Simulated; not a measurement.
# Cu6N2, LDA +U with spin-orbit coupling: a self-consistent calculation at fixed positions

Program: an electronic-structure code (development build), plane waves with its own PAW datasets. The cell is a known structure type with other elements put in, at an estimated volume. It was generated, and needn't be a real material.

## Input

Lengths are in Å, energies in eV and positions fractional. Keys for the starting density, mixing and convergence are left out.

```yaml
crystal:
  lattice:
    - [4.93062216, 0.0, 0.0]
    - [-2.46531108, 4.27004838, 0.0]
    - [0.0, 0.0, 4.54041369]
  atoms:
    - { symbol: Cu, position: [0.3333, 0.3333, 0.25], spin: 1, spin_axis: [0.0, 0.0, 1.0] }
    - { symbol: Cu, position: [0.6667, 0.0, 0.25], spin: 1, spin_axis: [0.0, 0.0, 1.0] }
    - { symbol: Cu, position: [0.0, 0.6667, 0.25], spin: 1, spin_axis: [0.0, 0.0, 1.0] }
    - { symbol: Cu, position: [0.6667, 0.6667, 0.75], spin: 1, spin_axis: [0.0, 0.0, 1.0] }
    - { symbol: Cu, position: [0.0, 0.3333, 0.75], spin: 1, spin_axis: [0.0, 0.0, 1.0] }
    - { symbol: Cu, position: [0.3333, 0.0, 0.75], spin: 1, spin_axis: [0.0, 0.0, 1.0] }
    - { symbol: "N", position: [0.3333, 0.6667, 0.5] }
    - { symbol: "N", position: [0.6667, 0.3333, 0.0] }
kpoints:
  mp_grid: { grid: [4, 4, 4], shift: [0.0, 0.0, 0.0] }
magnetization:
  noncollinear: true
  spin_orbit: true
scf:
  occupations: { method: fermi_dirac }
hamiltonian:
  pseudopotentials: { kind: paw_fr }
  xc: lda
  hubbard:
    projectors: all-electron-ortho-atomic
    sites: [{ species: Cu, l: d, u_eff: 5.62 }]
basis:
  ecutwfc: 420
```

## Result

- Free energy: -40076.2434 eV per cell, -5009.5304 eV per atom (its zero depends on the PAW datasets)
- Energy extrapolated to zero smearing: -40076.2227 eV per cell
- Valence electrons: 124
- k-points at the start of the run: 28
- Spin: spinor wavefunctions, with every site's spin moment under 0.01 μB

Electrons near each atom are the smooth valence density's integral over a sphere (radii in Å: Cu 1.40, N 1.02). The spheres may overlap, only waves up to 11 Å⁻¹ are summed, and the values aren't ionic charges.

| Atom | Electrons |
|---|---|
| Cu 1 | 18.67 |
| Cu 2 | 18.67 |
| Cu 3 | 18.67 |
| Cu 4 | 18.67 |
| Cu 5 | 18.67 |
| Cu 6 | 18.67 |
| N 7 | 4.82 |
| N 8 | 4.82 |

Eigenvalues of the Hubbard occupation matrices (spin and orbital together):

- Cu 1 3d: 0.95 0.95 0.97 0.97 0.99 0.99 0.99 0.99 0.99 0.99
- Cu 2 3d: 0.95 0.95 0.97 0.97 0.99 0.99 0.99 0.99 0.99 0.99
- Cu 3 3d: 0.95 0.95 0.97 0.97 0.99 0.99 0.99 0.99 0.99 0.99
- Cu 4 3d: 0.95 0.95 0.97 0.97 0.99 0.99 0.99 0.99 0.99 0.99
- Cu 5 3d: 0.95 0.95 0.97 0.97 0.99 0.99 0.99 0.99 0.99 0.99
- Cu 6 3d: 0.95 0.95 0.97 0.97 0.99 0.99 0.99 0.99 0.99 0.99

Long-wave Fourier components of the smooth valence density, as its integral over the cell times exp(-iG·r), in electrons:

| h k l | d, Å | Re | Im |
|---|---|---|---|
| 1 0 0 | 4.270 | -4.09 | 0.00 |
| 0 1 0 | 4.270 | -4.09 | 0.00 |
| 1 -1 0 | 4.270 | -4.10 | 0.00 |
| 1 0 1 | 3.111 | 0.00 | 5.95 |
| 1 0 -1 | 3.111 | 0.00 | 5.95 |
| 0 1 1 | 3.111 | 0.00 | -5.95 |
| 0 1 -1 | 3.111 | 0.00 | -5.95 |
| 1 -1 1 | 3.111 | 0.00 | -5.94 |
| 1 -1 -1 | 3.111 | 0.00 | -5.94 |
| 1 1 0 | 2.465 | -34.0 | 0.00 |
| 1 -2 0 | 2.465 | -34.0 | 0.00 |
| 2 -1 0 | 2.465 | -34.0 | 0.00 |
| 0 0 2 | 2.270 | -70.3 | 0.00 |
| 1 1 1 | 2.167 | 63.0 | 0.00 |

This state isn't known to be the ground state.
